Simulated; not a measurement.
# ON, PBE: a self-consistent calculation at fixed positions

Program: an electronic-structure code (development build), plane waves with its own PAW datasets. The system is an isolated atom, molecule or cluster in a periodic box.

## Input

Lengths are in Å, energies in eV and positions fractional. Keys for the starting density, mixing and convergence are left out.

```yaml
crystal:
  lattice:
    - [11.034966, 0.0, 0.0]
    - [0.0, 10.357229, 0.0]
    - [0.0, 0.0, 10.921598]
  atoms:
    - { symbol: O, position: [0.454404507, 0.51754204, 0.468139701], spin: 0.5 }
    - { symbol: "N", position: [0.545595493, 0.48245796, 0.531860299], spin: 0.5 }
kpoints:
  mp_grid: { grid: [1, 1, 1], shift: [0.0, 0.0, 0.0] }
magnetization:
  spin_polarized: true
scf:
  occupations: { method: fermi_dirac }
hamiltonian:
  pseudopotentials: { kind: paw }
  xc: pbe
basis:
  ecutwfc: 420
```

## Result

- Free energy: -947.6006 eV per cell, -473.8003 eV per atom (its zero depends on the PAW datasets)
- Energy extrapolated to zero smearing: -947.5313 eV per cell
- Valence electrons: 11
- k-points at the start of the run: 1
- Spin: collinear
- Total spin moment of the cell: about 1.0 μB

Electrons near each atom are the smooth valence density's integral over a sphere (radii in Å: O 0.95, N 1.02). The spheres may overlap, only waves up to 11 Å⁻¹ are summed, and the values aren't ionic charges. The spin moments are the program's own, from other spheres that don't overlap.

| Atom | Electrons | Spin moment, μB |
|---|---|---|
| O 1 | 5.71 | 0.17 |
| N 2 | 4.93 | 0.33 |

Long-wave Fourier components of the smooth valence density, as its integral over the cell times exp(-iG·r), in electrons:

| h k l | d, Å | Re | Im |
|---|---|---|---|
| 1 0 0 | 11.035 | -10.2 | -0.29 |
| 0 0 1 | 10.922 | -10.4 | -0.20 |
| 0 1 0 | 10.357 | -10.5 | 0.11 |
| 1 0 1 | 7.763 | 9.08 | 0.49 |
| 1 0 -1 | 7.763 | 10.3 | 0.09 |
| 1 1 0 | 7.552 | 10.1 | 0.18 |
| 1 -1 0 | 7.552 | 9.46 | 0.41 |
| 0 1 1 | 7.515 | 10.2 | 0.09 |
| 0 1 -1 | 7.515 | 9.77 | -0.32 |
| 1 1 1 | 6.212 | -9.25 | -0.39 |
| 1 1 -1 | 6.212 | -9.96 | 0.03 |
| 1 -1 1 | 6.212 | -8.18 | -0.60 |
| 1 -1 -1 | 6.212 | -9.77 | -0.20 |
| 2 0 0 | 5.518 | 8.11 | 0.58 |

This state isn't known to be the ground state.
